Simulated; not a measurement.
# LaSi2Co2, r2SCAN: a self-consistent calculation at fixed positions

Program: an electronic-structure code (development build), plane waves with its own PAW datasets. The cell matches entry 1521864 of the Crystallography Open Database, at 1.009 times its volume per atom.

## Input

Lengths are in Å, energies in eV and positions fractional. Keys for the starting density, mixing and convergence are left out.

```yaml
crystal:
  lattice:
    - [0.0, 4.029931, 0.0]
    - [4.029931, 0.0, 0.0]
    - [2.014965, 2.014965, -5.054965]
  atoms:
    - { symbol: La, position: [0.0, 0.0, 0.0] }
    - { symbol: Si, position: [0.38, 0.38, 0.24] }
    - { symbol: Si, position: [0.62, 0.62, 0.76] }
    - { symbol: Co, position: [0.75, 0.25, 0.5] }
    - { symbol: Co, position: [0.25, 0.75, 0.5] }
kpoints:
  mp_grid: { grid: [5, 5, 4], shift: [0.5, 0.5, 0.5] }
magnetization:
  spin_polarized: false
scf:
  occupations: { method: fermi_dirac, width: 0.1043 }
  lower_state_search: "off"
hamiltonian:
  pseudopotentials: { kind: paw }
  xc: r2scan
basis:
  ecutwfc: 500
```

## Result

- Free energy: -17808.6879 eV per cell, -3561.7376 eV per atom (its zero depends on the PAW datasets)
- Energy extrapolated to zero smearing: -17808.6326 eV per cell
- Valence electrons: 53
- k-points at the start of the run: 30
- Spin: not polarised

Electrons near each atom are the smooth valence density's integral over a sphere (radii in Å: La 1.40, Si 1.40, Co 1.39). The spheres may overlap, only waves up to 11 Å⁻¹ are summed, and the values aren't ionic charges.

| Atom | Electrons |
|---|---|
| La 1 | 8.28 |
| Si 2 | 3.66 |
| Si 3 | 3.66 |
| Co 4 | 16.73 |
| Co 5 | 16.73 |

Long-wave Fourier components of the smooth valence density, as its integral over the cell times exp(-iG·r), in electrons:

| h k l | d, Å | Re | Im |
|---|---|---|---|
| 0 0 1 | 5.055 | -22.6 | 0.00 |
| 0 1 0 | 3.744 | 2.94 | 0.00 |
| 1 0 0 | 3.744 | 2.94 | 0.00 |
| 0 1 1 | 3.744 | 2.94 | 0.00 |
| 1 0 1 | 3.744 | 2.94 | 0.00 |
| 1 -1 0 | 2.850 | -19.2 | 0.00 |
| 1 1 1 | 2.850 | -19.2 | 0.00 |
| 0 1 -1 | 2.585 | 3.77 | 0.00 |
| 1 0 -1 | 2.585 | 3.77 | 0.00 |
| 0 1 2 | 2.585 | 3.77 | 0.00 |
| 1 0 2 | 2.585 | 3.77 | 0.00 |
| 0 0 2 | 2.527 | 24.3 | 0.00 |
| 1 1 0 | 2.482 | 25.3 | 0.00 |
| 1 1 2 | 2.482 | 25.3 | 0.00 |

This state isn't known to be the ground state.
